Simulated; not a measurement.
# Ag2Cl2N2H6, r2SCAN: a self-consistent calculation at fixed positions

Program: an electronic-structure code (development build), plane waves with its own PAW datasets. The cell is a slab in vacuum. It was generated, and needn't be a real material.

## Input

Lengths are in Å, energies in eV and positions fractional. Keys for the starting density, mixing and convergence are left out.

```yaml
crystal:
  lattice:
    - [6.606465, 0.0, 0.0]
    - [0.09135, -5.726959, 0.0]
    - [0.0, 0.0, 19.90667333]
  atoms:
    - { symbol: Ag, position: [0.987726, 0.247263, 0.49792854] }
    - { symbol: Ag, position: [0.951008, 0.746158, 0.42826493] }
    - { symbol: Cl, position: [0.686231, 0.238495, 0.57300751] }
    - { symbol: Cl, position: [0.158819, 0.736172, 0.55776031] }
    - { symbol: "N", position: [0.291758, 0.249875, 0.45531961] }
    - { symbol: "N", position: [0.665576, 0.738958, 0.47301693] }
    - { symbol: H, position: [0.386412, 0.249556, 0.4890008] }
    - { symbol: H, position: [0.540051, 0.755619, 0.4320851] }
    - { symbol: H, position: [0.298968, 0.394901, 0.42699249] }
    - { symbol: H, position: [0.647722, 0.896084, 0.4975253] }
    - { symbol: H, position: [0.650736, 0.594141, 0.4905625] }
    - { symbol: H, position: [0.29444, 0.106306, 0.42713356] }
kpoints:
  mp_grid: { grid: [3, 3, 1], shift: [0.0, 0.0, 0.0] }
magnetization:
  spin_polarized: false
scf:
  occupations: { method: fermi_dirac }
  lower_state_search: "off"
hamiltonian:
  pseudopotentials: { kind: paw }
  xc: r2scan
efield:
  axis: 3
  dipole_correction: true
basis:
  ecutwfc: 500
```

## Result

- Free energy: -18241.4243 eV per cell, -1520.1187 eV per atom (its zero depends on the PAW datasets)
- Energy extrapolated to zero smearing: -18241.4186 eV per cell
- Valence electrons: 68
- k-points at the start of the run: 5
- Spin: not polarised

Electrons near each atom are the smooth valence density's integral over a sphere (radii in Å: Ag 1.40, Cl 1.28, N 1.02, H 0.66). The spheres may overlap, only waves up to 11 Å⁻¹ are summed, and the values aren't ionic charges.

| Atom | Electrons |
|---|---|
| Ag 1 | 17.94 |
| Ag 2 | 17.97 |
| Cl 3 | 6.15 |
| Cl 4 | 6.08 |
| N 5 | 5.62 |
| N 6 | 5.46 |
| H 7 | 1.16 |
| H 8 | 0.75 |
| H 9 | 0.98 |
| H 10 | 0.91 |
| H 11 | 1.18 |
| H 12 | 1.00 |

Long-wave Fourier components of the smooth valence density, as its integral over the cell times exp(-iG·r), in electrons:

| h k l | d, Å | Re | Im |
|---|---|---|---|
| 0 0 1 | 19.907 | -63.6 | -6.26 |
| 0 0 2 | 9.953 | 51.7 | 11.4 |
| 0 0 3 | 6.636 | -35.4 | -14.5 |
| 1 0 0 | 6.606 | 28.1 | 6.04 |
| 1 0 1 | 6.269 | -25.9 | -11.3 |
| 1 0 -1 | 6.269 | -27.0 | 0.42 |
| 0 1 0 | 5.727 | -0.53 | -0.04 |
| 1 0 2 | 5.504 | 20.9 | 14.0 |
| 1 0 -2 | 5.504 | 22.9 | -6.23 |
| 0 1 1 | 5.504 | 7.30 | 1.57 |
| 0 1 -1 | 5.504 | -6.31 | 1.07 |
| 0 0 4 | 4.977 | 18.8 | 15.2 |
| 0 1 2 | 4.964 | -12.1 | -5.25 |
| 0 1 -2 | 4.964 | 11.3 | -4.38 |

This state isn't known to be the ground state.
